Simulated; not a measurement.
# Au2SrSi2, r2SCAN: a self-consistent calculation at fixed positions

Program: an electronic-structure code (development build), plane waves with its own PAW datasets. The cell is strained, with displaced atoms. It was generated, and needn't be a real material.

## Input

Lengths are in Å, energies in eV and positions fractional. Keys for the starting density, mixing and convergence are left out.

```yaml
crystal:
  lattice:
    - [-0.014501, 4.423474, 0.013344]
    - [4.404294, -0.014501, 0.025498]
    - [2.165314, 2.189005, -5.099367]
  atoms:
    - { symbol: Au, position: [0.635894, 0.225193, 0.543603] }
    - { symbol: Au, position: [0.261849, 0.692923, 0.504055] }
    - { symbol: Sr, position: [0.965649, 0.995262, 0.967133] }
    - { symbol: Si, position: [0.338956, 0.32012, 0.281906] }
    - { symbol: Si, position: [0.57677, 0.641392, 0.761943] }
kpoints:
  mp_grid: { grid: [5, 5, 4], shift: [0.5, 0.5, 0.0] }
magnetization:
  spin_polarized: false
scf:
  occupations: { method: fermi_dirac }
  lower_state_search: "off"
hamiltonian:
  pseudopotentials: { kind: paw }
  xc: r2scan
basis:
  ecutwfc: 500
```

## Result

- Free energy: -31161.7758 eV per cell, -6232.3552 eV per atom (its zero depends on the PAW datasets)
- Energy extrapolated to zero smearing: -31161.7518 eV per cell
- Valence electrons: 56
- k-points at the start of the run: 51
- Spin: not polarised

Electrons near each atom are the smooth valence density's integral over a sphere (radii in Å: Au 1.40, Sr 1.40, Si 1.40). The spheres may overlap, only waves up to 11 Å⁻¹ are summed, and the values aren't ionic charges.

| Atom | Electrons |
|---|---|
| Au 1 | 18.22 |
| Au 2 | 18.17 |
| Sr 3 | 8.09 |
| Si 4 | 3.55 |
| Si 5 | 3.56 |

Long-wave Fourier components of the smooth valence density, as the integral over the cell of the density times exp(-iG·r), in electrons:

| h k l | d, Å | Re | Im |
|---|---|---|---|
| 0 0 1 | 5.119 | -24.4 | 6.27 |
| 1 0 0 | 4.069 | -7.32 | -2.96 |
| 0 1 0 | 4.063 | 1.28 | -0.82 |
| 1 0 1 | 4.051 | 10.7 | 3.55 |
| 0 1 1 | 4.029 | 9.19 | 2.19 |
| 1 -1 0 | 3.131 | -14.3 | -0.13 |
| 1 1 1 | 3.111 | -15.1 | -7.30 |
| 0 1 -1 | 2.713 | 4.74 | -0.59 |
| 1 0 -1 | 2.710 | 14.4 | 5.25 |
| 1 0 2 | 2.694 | 1.27 | 2.28 |
| 0 1 2 | 2.682 | -2.76 | 1.87 |
| 1 -1 1 | 2.676 | 22.7 | -0.17 |
| 1 1 0 | 2.673 | 20.3 | 11.8 |
| 1 -1 -1 | 2.666 | 20.8 | 3.58 |

This state isn't known to be the ground state.
